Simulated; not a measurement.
# PtCoF6, r2SCAN with spin-orbit coupling: a self-consistent calculation at fixed positions

Program: an electronic-structure code (development build), plane waves with its own PAW datasets. The cell matches entry 1536613 of the Crystallography Open Database, at 0.977 times its volume per atom.

## Input

Lengths are in Å, energies in eV and positions fractional. Keys for the starting density, mixing and convergence are left out.

```yaml
crystal:
  lattice:
    - [4.961931, 0.0, 0.0]
    - [-2.480965, 4.297161, 0.0]
    - [0.0, -2.864771, 4.568281]
  atoms:
    - { symbol: Pt, position: [0.0, 0.0, 0.0] }
    - { symbol: Co, position: [0.5, 0.0, 0.5] }
    - { symbol: F, position: [0.236, 0.876, 0.751] }
    - { symbol: F, position: [0.875, 0.111, 0.751] }
    - { symbol: F, position: [0.64, 0.515, 0.751] }
    - { symbol: F, position: [0.764, 0.124, 0.249] }
    - { symbol: F, position: [0.125, 0.889, 0.249] }
    - { symbol: F, position: [0.36, 0.485, 0.249] }
kpoints:
  mp_grid: { grid: [5, 5, 4], shift: [0.0, 0.0, 0.0] }
magnetization:
  noncollinear: true
  spin_orbit: true
scf:
  occupations: { method: fermi_dirac, width: 0.0993 }
hamiltonian:
  pseudopotentials: { kind: paw_fr }
  xc: r2scan
basis:
  ecutwfc: 500
```

## Result

- Free energy: -22495.5361 eV per cell, -2811.9420 eV per atom (its zero depends on the PAW datasets)
- Energy extrapolated to zero smearing: -22495.4562 eV per cell
- Valence electrons: 77
- k-points at the start of the run: 51
- Spin: spinor wavefunctions, with every site's spin moment under 0.01 μB

Electrons near each atom are the smooth valence density's integral over a sphere (radii in Å: Pt 1.40, Co 1.39, F 0.96). The spheres may overlap, only waves up to 11 Å⁻¹ are summed, and the values aren't ionic charges.

| Atom | Electrons |
|---|---|
| Pt 1 | 18.18 |
| Co 2 | 16.82 |
| F 3 | 6.80 |
| F 4 | 6.80 |
| F 5 | 6.80 |
| F 6 | 6.80 |
| F 7 | 6.80 |
| F 8 | 6.80 |

Long-wave Fourier components of the smooth valence density, as its integral over the cell times exp(-iG·r), in electrons:

| h k l | d, Å | Re | Im |
|---|---|---|---|
| 0 0 1 | 4.568 | -0.36 | 0.00 |
| 1 -1 0 | 4.100 | 1.06 | 0.00 |
| 0 1 -1 | 4.100 | 1.06 | 0.00 |
| 1 0 0 | 4.100 | 1.06 | 0.00 |
| 1 -1 1 | 3.640 | 31.3 | 0.00 |
| 0 1 0 | 3.640 | 31.3 | 0.00 |
| 1 0 -1 | 3.640 | 31.3 | 0.00 |
| 0 1 -2 | 2.679 | 16.3 | 0.00 |
| 1 0 1 | 2.679 | 16.3 | 0.00 |
| 1 -1 -1 | 2.679 | 16.3 | 0.00 |
| 2 -1 0 | 2.481 | 6.69 | 0.00 |
| 1 1 -1 | 2.481 | 6.69 | 0.00 |
| 1 -2 1 | 2.481 | 6.69 | 0.00 |
| 1 0 -2 | 2.311 | -4.08 | 0.00 |

A later search on this cell and these settings reached a state 213 meV per atom lower, so the state above isn't the ground state.
